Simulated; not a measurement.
# Ba2Au4S4, revPBE: a self-consistent calculation at fixed positions

Program: an electronic-structure code (development build), plane waves with its own PAW datasets. The cell is a slab in vacuum. It was generated, and needn't be a real material.

## Input

Lengths are in Å, energies in eV and positions fractional. Keys for the starting density, mixing and convergence are left out.

```yaml
crystal:
  lattice:
    - [6.613984, 0.0, 0.0]
    - [0.047796, -6.591773, 0.0]
    - [0.0, 0.0, 14.24819]
  atoms:
    - { symbol: Ba, position: [0.704101, 0.441445, 0.066825] }
    - { symbol: Ba, position: [0.686415, 0.962952, 0.304717] }
    - { symbol: Au, position: [0.958286, 0.449961, 0.414805] }
    - { symbol: Au, position: [0.197125, 0.706284, 0.166051] }
    - { symbol: Au, position: [0.439298, 0.455672, 0.405126] }
    - { symbol: Au, position: [0.213246, 0.200984, 0.172558] }
    - { symbol: S, position: [0.715663, 0.440969, 0.298494] }
    - { symbol: S, position: [0.200047, 0.440654, 0.060243] }
    - { symbol: S, position: [0.68992, 0.946578, 0.058047] }
    - { symbol: S, position: [0.211605, 0.940576, 0.29367] }
kpoints:
  mp_grid: { grid: [3, 3, 1], shift: [0.5, 0.5, 0.0] }
magnetization:
  spin_polarized: false
scf:
  occupations: { method: cold, width: 0.0185 }
  lower_state_search: "off"
hamiltonian:
  pseudopotentials: { kind: paw }
  xc: revpbe
basis:
  ecutwfc: 420
```

## Result

- Free energy: -68173.8327 eV per cell, -6817.3833 eV per atom (its zero depends on the PAW datasets)
- Energy extrapolated to zero smearing: -68173.8323 eV per cell
- Valence electrons: 120
- k-points at the start of the run: 5
- Spin: not polarised

Electrons near each atom are the smooth valence density's integral over a sphere (radii in Å: Ba 1.40, Au 1.40, S 1.32). The spheres may overlap, only waves up to 11 Å⁻¹ are summed, and the values aren't ionic charges.

| Atom | Electrons |
|---|---|
| Ba 1 | 7.30 |
| Ba 2 | 7.30 |
| Au 3 | 17.72 |
| Au 4 | 17.85 |
| Au 5 | 17.69 |
| Au 6 | 17.88 |
| S 7 | 5.39 |
| S 8 | 5.50 |
| S 9 | 5.05 |
| S 10 | 5.34 |

Long-wave Fourier components of the smooth valence density, as its integral over the cell times exp(-iG·r), in electrons:

| h k l | d, Å | Re | Im |
|---|---|---|---|
| 0 0 1 | 14.248 | -0.28 | -80.4 |
| 0 0 2 | 7.124 | -5.43 | -0.44 |
| 1 0 0 | 6.614 | 4.86 | -20.7 |
| 0 1 0 | 6.592 | -31.4 | -10.8 |
| 1 0 1 | 5.999 | -18.2 | -14.3 |
| 1 0 -1 | 5.999 | 22.6 | -5.97 |
| 0 1 1 | 5.983 | 14.1 | 18.7 |
| 0 1 -1 | 5.983 | 24.0 | -6.70 |
| 1 0 2 | 4.847 | -25.1 | 7.75 |
| 1 0 -2 | 4.847 | 20.5 | 22.9 |
| 0 1 2 | 4.838 | -15.3 | -24.9 |
| 0 1 -2 | 4.838 | -28.0 | 13.6 |
| 0 0 3 | 4.749 | -9.12 | -34.1 |
| 1 1 0 | 4.686 | -1.96 | 1.62 |

This state isn't known to be the ground state.
